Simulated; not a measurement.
# Y2O8Pt6, a composed functional: a self-consistent calculation at fixed positions

Program: an electronic-structure code (development build), plane waves with its own PAW datasets. The cell is a known structure type with other elements put in, then strained and with its atoms displaced. It was generated, and needn't be a real material.

## Input

Lengths are in Å, energies in eV and positions fractional. Keys for the starting density, mixing and convergence are left out.

```yaml
crystal:
  lattice:
    - [5.76313, -0.035771, -0.021476]
    - [-0.035771, 5.814664, 0.000598]
    - [-0.021476, 0.000598, 5.767006]
  atoms:
    - { symbol: "Y", position: [0.978106, 0.010864, 0.991462] }
    - { symbol: "Y", position: [0.515047, 0.489687, 0.493239] }
    - { symbol: O, position: [0.253458, 0.256661, 0.253291] }
    - { symbol: O, position: [0.228448, 0.725335, 0.771483] }
    - { symbol: O, position: [0.75399, 0.776261, 0.261716] }
    - { symbol: O, position: [0.752569, 0.232061, 0.74739] }
    - { symbol: O, position: [0.769787, 0.785556, 0.766035] }
    - { symbol: O, position: [0.775654, 0.229805, 0.244759] }
    - { symbol: O, position: [0.260765, 0.24375, 0.75155] }
    - { symbol: O, position: [0.24276, 0.754607, 0.239614] }
    - { symbol: Pt, position: [0.25896, 0.989243, 0.490167] }
    - { symbol: Pt, position: [0.470605, 0.776855, 0.022177] }
    - { symbol: Pt, position: [0.762592, 0.003144, 0.521127] }
    - { symbol: Pt, position: [0.483191, 0.241146, 0.984294] }
    - { symbol: Pt, position: [0.016554, 0.483603, 0.771763] }
    - { symbol: Pt, position: [0.998601, 0.495131, 0.243085] }
kpoints:
  mp_grid: { grid: [3, 3, 3], shift: [0.5, 0.5, 0.5] }
magnetization:
  spin_polarized: false
scf:
  occupations: { method: gaussian, width: 0.0456 }
  lower_state_search: "off"
hamiltonian:
  pseudopotentials: { kind: paw }
  xc: { exchange: r2scan, correlation: pbe }
basis:
  ecutwfc: 500
```

## Result

- Free energy: -87474.0682 eV per cell, -5467.1293 eV per atom (its zero depends on the PAW datasets)
- Energy extrapolated to zero smearing: -87474.0665 eV per cell
- Valence electrons: 178
- k-points at the start of the run: 14
- Spin: not polarised

Electrons near each atom are the smooth valence density's integral over a sphere (radii in Å: Y 1.40, O 0.95, Pt 1.40). The spheres may overlap, only waves up to 11 Å⁻¹ are summed, and the values aren't ionic charges.

| Atom | Electrons |
|---|---|
| Y 1 | 8.97 |
| Y 2 | 8.67 |
| O 3 | 5.77 |
| O 4 | 5.84 |
| O 5 | 5.76 |
| O 6 | 5.90 |
| O 7 | 5.80 |
| O 8 | 5.79 |
| O 9 | 5.88 |
| O 10 | 5.92 |
| Pt 11 | 17.25 |
| Pt 12 | 17.49 |
| Pt 13 | 17.78 |
| Pt 14 | 17.48 |
| Pt 15 | 17.50 |
| Pt 16 | 17.31 |

Long-wave Fourier components of the smooth valence density, as its integral over the cell times exp(-iG·r), in electrons:

| h k l | d, Å | Re | Im |
|---|---|---|---|
| 0 1 0 | 5.814 | 6.34 | -2.83 |
| 0 0 1 | 5.767 | 4.05 | 0.37 |
| 1 0 0 | 5.763 | 2.97 | -4.02 |
| 1 -1 0 | 4.119 | -17.9 | 5.21 |
| 0 1 1 | 4.095 | -8.27 | 1.28 |
| 0 1 -1 | 4.094 | -16.9 | -1.29 |
| 1 0 -1 | 4.092 | -9.14 | -5.45 |
| 1 1 0 | 4.068 | -13.6 | 4.45 |
| 1 0 1 | 4.061 | -11.9 | -3.06 |
| 1 -1 -1 | 3.360 | -4.92 | 0.73 |
| 1 -1 1 | 3.343 | -6.42 | 2.83 |
| 1 1 -1 | 3.332 | 3.91 | 0.82 |
| 1 1 1 | 3.316 | -12.0 | 0.98 |
| 0 2 0 | 2.907 | -1.48 | 6.32 |

This state isn't known to be the ground state.
